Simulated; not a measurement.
# FeI2, PBEsol: a self-consistent calculation at fixed positions

Program: an electronic-structure code (development build), plane waves with its own PAW datasets. The cell is a known structure type with other elements put in, at an estimated volume. It was generated, and needn't be a real material.

## Input

Lengths are in Å, energies in eV and positions fractional. Keys for the starting density, mixing and convergence are left out.

```yaml
crystal:
  lattice:
    - [2.148373, 3.721087, 0.0]
    - [-2.148373, 3.721087, 0.0]
    - [0.0, 0.0, 6.675301]
  atoms:
    - { symbol: Fe, position: [0.0, 0.0, 0.0] }
    - { symbol: I, position: [0.33333, 0.33334, 0.25] }
    - { symbol: I, position: [0.66667, 0.66666, 0.75] }
kpoints:
  mp_grid: { grid: [5, 5, 3], shift: [0.0, 0.0, 0.0] }
magnetization:
  spin_polarized: false
scf:
  occupations: { method: gaussian, width: 0.0571 }
  lower_state_search: "off"
hamiltonian:
  pseudopotentials: { kind: paw }
  xc: pbesol
basis:
  ecutwfc: 420
```

## Result

- Free energy: -19311.4104 eV per cell, -6437.1368 eV per atom (its zero depends on the PAW datasets)
- Energy extrapolated to zero smearing: -19311.4101 eV per cell
- Valence electrons: 50
- k-points at the start of the run: 12
- Spin: not polarised

Electrons near each atom are the smooth valence density's integral over a sphere (radii in Å: Fe 1.40, I 1.40). The spheres may overlap, only waves up to 11 Å⁻¹ are summed, and the values aren't ionic charges.

| Atom | Electrons |
|---|---|
| Fe 1 | 14.96 |
| I 2 | 14.97 |
| I 3 | 14.97 |

Long-wave Fourier components of the smooth valence density, as its integral over the cell times exp(-iG·r), in electrons:

| h k l | d, Å | Re | Im |
|---|---|---|---|
| 0 0 1 | 6.675 | 14.8 | 0.00 |
| 1 1 0 | 3.721 | 0.79 | 0.00 |
| 0 1 0 | 3.721 | 0.79 | 0.00 |
| 1 0 0 | 3.721 | 0.79 | 0.00 |
| 0 0 2 | 3.338 | -9.91 | 0.00 |
| 1 1 1 | 3.250 | 30.4 | 0.00 |
| 1 1 -1 | 3.250 | -6.78 | 0.00 |
| 0 1 1 | 3.250 | -6.78 | 0.00 |
| 0 1 -1 | 3.250 | 30.4 | 0.00 |
| 1 0 1 | 3.250 | -6.78 | 0.00 |
| 1 0 -1 | 3.250 | 30.4 | 0.00 |
| 1 1 2 | 2.485 | 18.4 | 0.00 |
| 1 1 -2 | 2.485 | 18.5 | 0.00 |
| 0 1 2 | 2.485 | 18.5 | 0.00 |

This state isn't known to be the ground state.
